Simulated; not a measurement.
# Pb2B2O6, PBE: a self-consistent calculation at fixed positions

Program: an electronic-structure code (development build), plane waves with its own PAW datasets. The cell is a known structure type with other elements put in, then strained and with its atoms displaced. It was generated, and needn't be a real material.

## Input

Lengths are in Å, energies in eV and positions fractional. Keys for the starting density, mixing and convergence are left out.

```yaml
crystal:
  lattice:
    - [5.307999, 0.037226, 0.012685]
    - [-2.621761, 4.3849, 0.027058]
    - [-2.629444, 1.491209, 5.623288]
  atoms:
    - { symbol: Pb, position: [0.035641, 0.987529, 0.00297] }
    - { symbol: Pb, position: [0.50724, 0.535896, 0.504724] }
    - { symbol: B, position: [0.262172, 0.740236, 0.773897] }
    - { symbol: B, position: [0.743929, 0.241903, 0.242169] }
    - { symbol: O, position: [0.478033, 0.709398, 0.736562] }
    - { symbol: O, position: [0.250306, 0.051221, 0.757707] }
    - { symbol: O, position: [0.975005, 0.468591, 0.746148] }
    - { symbol: O, position: [0.457152, 0.242808, 0.267683] }
    - { symbol: O, position: [0.776037, 0.013923, 0.267319] }
    - { symbol: O, position: [0.038779, 0.5399, 0.261635] }
kpoints:
  mp_grid: { grid: [4, 4, 3], shift: [0.5, 0.5, 0.5] }
magnetization:
  spin_polarized: false
scf:
  occupations: { method: fermi_dirac }
  lower_state_search: "off"
hamiltonian:
  pseudopotentials: { kind: paw }
  xc: pbe
basis:
  ecutwfc: 420
```

## Result

- Free energy: -27528.0869 eV per cell, -2752.8087 eV per atom (its zero depends on the PAW datasets)
- Energy extrapolated to zero smearing: -27528.0297 eV per cell
- Valence electrons: 70
- k-points at the start of the run: 24
- Spin: not polarised

Electrons near each atom are the smooth valence density's integral over a sphere (radii in Å: Pb 1.40, B 1.15, O 0.95). The spheres may overlap, only waves up to 11 Å⁻¹ are summed, and the values aren't ionic charges.

| Atom | Electrons |
|---|---|
| Pb 1 | 11.97 |
| Pb 2 | 11.94 |
| B 3 | 4.44 |
| B 4 | 5.00 |
| O 5 | 5.87 |
| O 6 | 5.70 |
| O 7 | 5.71 |
| O 8 | 5.63 |
| O 9 | 5.99 |
| O 10 | 5.70 |

Long-wave Fourier components of the smooth valence density, as its integral over the cell times exp(-iG·r), in electrons:

| h k l | d, Å | Re | Im |
|---|---|---|---|
| 0 0 1 | 5.618 | -1.57 | 0.13 |
| 1 0 0 | 4.428 | 0.47 | -4.37 |
| 1 -1 -1 | 4.367 | 0.47 | -6.16 |
| 0 1 0 | 4.244 | -0.91 | 0.87 |
| 1 0 -1 | 4.001 | 8.17 | -1.77 |
| 1 -1 0 | 3.975 | 8.31 | -0.32 |
| 0 1 1 | 3.927 | 8.65 | -3.61 |
| 1 0 1 | 3.118 | 24.7 | -3.84 |
| 1 -1 -2 | 3.087 | 21.7 | -0.55 |
| 0 1 -1 | 3.022 | 23.1 | 1.19 |
| 0 0 2 | 2.809 | -13.6 | 1.55 |
| 1 0 -2 | 2.699 | -0.91 | 0.40 |
| 1 -1 1 | 2.697 | -0.46 | -3.02 |
| 0 1 2 | 2.696 | 2.40 | 4.81 |

This state isn't known to be the ground state.
